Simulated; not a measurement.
# CrB4, PBE: a self-consistent calculation at fixed positions

Program: an electronic-structure code (development build), plane waves with its own PAW datasets. The cell is strained, with displaced atoms. It was generated, and needn't be a real material.

## Input

Lengths are in Å, energies in eV and positions fractional. Keys for the starting density, mixing and convergence are left out.

```yaml
crystal:
  lattice:
    - [-0.115708, 0.033353, 2.922759]
    - [2.35996, -2.791623, 1.333865]
    - [2.496553, 2.8097, -1.525182]
  atoms:
    - { symbol: Cr, position: [0.02676, 0.002861, 0.008391] }
    - { symbol: B, position: [0.365968, 0.827636, 0.519683] }
    - { symbol: B, position: [0.652024, 0.140903, 0.471304] }
    - { symbol: B, position: [0.654285, 0.535133, 0.86058] }
    - { symbol: B, position: [0.309248, 0.444288, 0.137472] }
kpoints:
  mp_grid: { grid: [7, 5, 5], shift: [0.0, 0.0, 0.5] }
magnetization:
  spin_polarized: false
scf:
  occupations: { method: fermi_dirac }
  lower_state_search: "off"
hamiltonian:
  pseudopotentials: { kind: paw }
  xc: pbe
basis:
  ecutwfc: 420
```

## Result

- Free energy: -4002.2947 eV per cell, -800.4589 eV per atom (its zero depends on the PAW datasets)
- Energy extrapolated to zero smearing: -4002.2844 eV per cell
- Valence electrons: 26
- k-points at the start of the run: 88
- Spin: not polarised

Electrons near each atom are the smooth valence density's integral over a sphere (radii in Å: Cr 1.40, B 1.15). The spheres may overlap, only waves up to 11 Å⁻¹ are summed, and the values aren't ionic charges.

| Atom | Electrons |
|---|---|
| Cr 1 | 14.46 |
| B 2 | 3.19 |
| B 3 | 3.20 |
| B 4 | 3.23 |
| B 5 | 3.33 |

Long-wave Fourier components of the smooth valence density, as its integral over the cell times exp(-iG·r), in electrons:

| h k l | d, Å | Re | Im |
|---|---|---|---|
| 0 0 1 | 3.689 | 9.39 | -0.66 |
| 0 1 0 | 3.658 | 9.12 | -0.23 |
| 0 1 -1 | 2.817 | 6.89 | 0.17 |
| 1 0 0 | 2.614 | 6.08 | -1.50 |
| 1 0 -1 | 2.590 | 10.4 | -1.00 |
| 1 1 -1 | 2.565 | 6.15 | -1.38 |
| 0 1 1 | 2.422 | 5.15 | -0.86 |
| 1 1 0 | 2.415 | 8.64 | -1.40 |
| 1 -1 0 | 1.922 | 5.89 | -0.77 |
| 1 1 -2 | 1.892 | 5.70 | -0.66 |
| 1 0 1 | 1.855 | 5.65 | -1.41 |
| 0 0 2 | 1.845 | 6.37 | -0.59 |
| 1 -1 -1 | 1.839 | 6.57 | -0.69 |
| 1 0 -2 | 1.830 | 6.33 | -0.25 |

This state isn't known to be the ground state.
